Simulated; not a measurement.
# Pd10Ge4Al2Ru, a composed functional: a self-consistent calculation at fixed positions

Program: an electronic-structure code (development build), plane waves with its own PAW datasets. The cell is a crystal's, with a point defect. It was generated, and needn't be a real material.

## Input

Lengths are in Å, energies in eV and positions fractional. Keys for the starting density, mixing and convergence are left out.

```yaml
crystal:
  lattice:
    - [-0.064514, 7.637922, 0.089078]
    - [3.703806, -0.032257, -0.043223]
    - [1.940094, 1.785858, -9.05765]
  atoms:
    - { symbol: Pd, position: [0.992988, 0.955546, 0.014315] }
    - { symbol: Pd, position: [0.482913, 0.990907, 0.004839] }
    - { symbol: Ge, position: [0.072831, 0.155353, 0.635444] }
    - { symbol: Ge, position: [0.568802, 0.218257, 0.651176] }
    - { symbol: Ge, position: [0.411748, 0.811139, 0.374215] }
    - { symbol: Ge, position: [0.902892, 0.811825, 0.368603] }
    - { symbol: Pd, position: [0.283366, 0.080832, 0.832655] }
    - { symbol: Pd, position: [0.790475, 0.122629, 0.813077] }
    - { symbol: Pd, position: [0.043215, 0.614598, 0.834252] }
    - { symbol: Pd, position: [0.567517, 0.620129, 0.813903] }
    - { symbol: Pd, position: [0.195593, 0.927959, 0.183212] }
    - { symbol: Pd, position: [0.716756, 0.905206, 0.197049] }
    - { symbol: Pd, position: [0.448737, 0.435788, 0.184747] }
    - { symbol: Pd, position: [0.962549, 0.394413, 0.167233] }
    - { symbol: Al, position: [0.243742, 0.462183, 0.989557] }
    - { symbol: Al, position: [0.752729, 0.5356, 0.009225] }
    - { symbol: Ru, position: [0.635633, 0.340911, 0.404806] }
kpoints:
  mp_grid: { grid: [3, 5, 2], shift: [0.5, 0.5, 0.0] }
magnetization:
  spin_polarized: false
scf:
  occupations: { method: gaussian, width: 0.0358 }
  lower_state_search: "off"
hamiltonian:
  pseudopotentials: { kind: paw }
  xc: { exchange: { rpbe: 0.79, rpw86: 0.21 }, correlation: vwn5 }
basis:
  ecutwfc: 420
```

## Result

- Free energy: -94819.6654 eV per cell, -5577.6274 eV per atom (its zero depends on the PAW datasets)
- Energy extrapolated to zero smearing: -94819.6636 eV per cell
- Valence electrons: 258
- k-points at the start of the run: 16
- Spin: not polarised

Electrons near each atom are the smooth valence density's integral over a sphere (radii in Å: Pd 1.40, Ge 1.40, Al 1.40, Ru 1.40). The spheres may overlap, only waves up to 11 Å⁻¹ are summed, and the values aren't ionic charges.

| Atom | Electrons |
|---|---|
| Pd 1 | 18.51 |
| Pd 2 | 18.08 |
| Ge 3 | 12.89 |
| Ge 4 | 13.52 |
| Ge 5 | 13.10 |
| Ge 6 | 13.13 |
| Pd 7 | 17.97 |
| Pd 8 | 17.82 |
| Pd 9 | 18.00 |
| Pd 10 | 17.89 |
| Pd 11 | 17.88 |
| Pd 12 | 18.01 |
| Pd 13 | 17.84 |
| Pd 14 | 18.21 |
| Al 15 | 3.27 |
| Al 16 | 2.96 |
| Ru 17 | 15.46 |

Long-wave Fourier components of the smooth valence density, as its integral over the cell times exp(-iG·r), in electrons:

| h k l | d, Å | Re | Im |
|---|---|---|---|
| 0 0 1 | 9.055 | 50.0 | -10.1 |
| 1 0 0 | 7.507 | -5.85 | 11.7 |
| 1 0 1 | 6.386 | 15.7 | -9.26 |
| 1 0 -1 | 5.317 | 8.83 | -14.2 |
| 0 0 2 | 4.527 | -43.6 | 12.1 |
| 1 0 2 | 4.238 | -8.79 | -15.4 |
| 2 0 0 | 3.753 | 41.5 | -9.20 |
| 2 0 1 | 3.718 | 37.4 | 10.2 |
| 0 1 1 | 3.644 | 40.5 | 13.0 |
| 0 1 0 | 3.611 | 35.7 | -2.61 |
| 1 0 -2 | 3.595 | 9.79 | 6.16 |
| 1 -1 0 | 3.330 | 2.84 | -15.6 |
| 1 1 1 | 3.299 | -8.71 | -5.26 |
| 2 0 -1 | 3.261 | -12.7 | 7.01 |

This state isn't known to be the ground state.
